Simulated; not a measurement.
# BiBa2Sb2, a composed functional: a self-consistent calculation at fixed positions

Program: an electronic-structure code (development build), plane waves with its own PAW datasets. The cell matches entry 4311687 of the Crystallography Open Database, at 0.997 times its volume per atom.

## Input

Lengths are in Å, energies in eV and positions fractional. Keys for the starting density, mixing and convergence are left out.

```yaml
crystal:
  lattice:
    - [-2.399113, 3.840399, 4.945492]
    - [4.798226, 0.0, 0.0]
    - [2.399113, 3.840399, -4.945492]
  atoms:
    - { symbol: Bi, position: [0.0, 0.0, 0.0] }
    - { symbol: Ba, position: [0.72021, 0.22021, 0.27979] }
    - { symbol: Ba, position: [0.27979, 0.77979, 0.72021] }
    - { symbol: Sb, position: [0.7016, 0.5, 0.7016] }
    - { symbol: Sb, position: [0.2984, 0.5, 0.2984] }
kpoints:
  mp_grid: { grid: [3, 4, 3], shift: [0.5, 0.0, 0.5] }
magnetization:
  spin_polarized: false
scf:
  occupations: { method: fermi_dirac, width: 0.0463 }
  lower_state_search: "off"
hamiltonian:
  pseudopotentials: { kind: paw }
  xc:
    exchange: { pbe: { weight: 1.0, kappa: 1.028, mu: 0.2113 } }
    correlation: pbesol
basis:
  ecutwfc: 420
```

## Result

- Free energy: -37302.8559 eV per cell, -7460.5712 eV per atom (its zero depends on the PAW datasets)
- Energy extrapolated to zero smearing: -37302.8503 eV per cell
- Valence electrons: 65
- k-points at the start of the run: 14
- Spin: not polarised

Electrons near each atom are the smooth valence density's integral over a sphere (radii in Å: Bi 1.40, Ba 1.40, Sb 1.40). The spheres may overlap, only waves up to 11 Å⁻¹ are summed, and the values aren't ionic charges.

| Atom | Electrons |
|---|---|
| Bi 1 | 12.81 |
| Ba 2 | 7.38 |
| Ba 3 | 7.38 |
| Sb 4 | 13.13 |
| Sb 5 | 13.13 |

Long-wave Fourier components of the smooth valence density, as its integral over the cell times exp(-iG·r), in electrons:

| h k l | d, Å | Re | Im |
|---|---|---|---|
| 0 0 1 | 6.066 | 2.08 | 0.00 |
| 1 0 0 | 6.066 | 2.08 | 0.00 |
| 1 0 -1 | 4.946 | 23.8 | 0.00 |
| 0 1 0 | 4.317 | -9.94 | 0.00 |
| 1 -1 -1 | 4.317 | -9.94 | 0.00 |
| 0 1 1 | 4.069 | 6.44 | 0.00 |
| 1 -1 0 | 4.069 | 6.44 | 0.00 |
| 1 0 1 | 3.840 | 2.25 | 0.00 |
| 0 1 -1 | 3.142 | 20.7 | 0.00 |
| 1 1 0 | 3.142 | 20.7 | 0.00 |
| 1 -1 -2 | 3.142 | 20.7 | 0.00 |
| 2 -1 -1 | 3.142 | 20.7 | 0.00 |
| 0 0 2 | 3.033 | -13.3 | 0.00 |
| 2 0 0 | 3.033 | -13.3 | 0.00 |

This state isn't known to be the ground state.
